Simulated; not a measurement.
# O6Sb3, a composed functional: a self-consistent calculation at fixed positions

Program: an electronic-structure code (development build), plane waves with its own PAW datasets. The cell is a known structure type with other elements put in, then strained and with its atoms displaced. It was generated, and needn't be a real material.

## Input

Lengths are in Å, energies in eV and positions fractional. Keys for the starting density, mixing and convergence are left out.

```yaml
crystal:
  lattice:
    - [2.578775, 4.41537, -0.08411]
    - [-2.651521, 4.45737, -0.039911]
    - [-0.044854, -0.072665, 5.400958]
  atoms:
    - { symbol: O, position: [0.380605, 0.619576, 0.299609] }
    - { symbol: O, position: [0.99074, 0.379545, 0.292446] }
    - { symbol: O, position: [0.622996, 0.996847, 0.292851] }
    - { symbol: O, position: [0.006628, 0.609115, 0.701626] }
    - { symbol: O, position: [0.614629, 0.379548, 0.695807] }
    - { symbol: O, position: [0.370223, 0.007991, 0.705269] }
    - { symbol: Sb, position: [0.990994, 0.999298, 0.003359] }
    - { symbol: Sb, position: [0.333795, 0.328739, 0.504352] }
    - { symbol: Sb, position: [0.666083, 0.663742, 0.503761] }
kpoints:
  mp_grid: { grid: [4, 4, 4], shift: [0.5, 0.0, 0.5] }
magnetization:
  spin_polarized: false
scf:
  occupations: { method: methfessel_paxton, width: 0.0397 }
  lower_state_search: "off"
hamiltonian:
  pseudopotentials: { kind: paw }
  xc: { exchange: rpw86, correlation: lda }
basis:
  ecutwfc: 420
```

## Result

- Free energy: -23257.8317 eV per cell, -2584.2035 eV per atom (its zero depends on the PAW datasets)
- Energy extrapolated to zero smearing: -23257.8316 eV per cell
- Valence electrons: 81
- k-points at the start of the run: 32
- Spin: not polarised

Electrons near each atom are the smooth valence density's integral over a sphere (radii in Å: O 0.95, Sb 1.40). The spheres may overlap, only waves up to 11 Å⁻¹ are summed, and the values aren't ionic charges.

| Atom | Electrons |
|---|---|
| O 1 | 5.85 |
| O 2 | 5.82 |
| O 3 | 5.78 |
| O 4 | 5.87 |
| O 5 | 5.91 |
| O 6 | 5.81 |
| Sb 7 | 12.63 |
| Sb 8 | 14.30 |
| Sb 9 | 14.22 |

Long-wave Fourier components of the smooth valence density, as the integral over the cell of the density times exp(-iG·r), in electrons:

| h k l | d, Å | Re | Im |
|---|---|---|---|
| 0 0 1 | 5.399 | -21.7 | 0.21 |
| 0 1 0 | 4.538 | -4.96 | -0.68 |
| 1 0 0 | 4.472 | -4.79 | 0.42 |
| 1 1 0 | 4.435 | -4.72 | 0.21 |
| 1 0 -1 | 3.493 | 19.9 | 0.96 |
| 0 1 1 | 3.475 | 21.5 | -0.22 |
| 1 1 -1 | 3.474 | 20.4 | 1.48 |
| 0 1 -1 | 3.473 | 20.4 | 0.95 |
| 1 0 1 | 3.397 | 21.5 | 0.17 |
| 1 1 1 | 3.381 | 19.5 | 0.09 |
| 0 0 2 | 2.699 | 3.27 | -1.69 |
| 1 -1 0 | 2.615 | 12.1 | 0.01 |
| 1 2 0 | 2.592 | 11.9 | 1.22 |
| 2 1 0 | 2.555 | 11.4 | 0.81 |

This state isn't known to be the ground state.
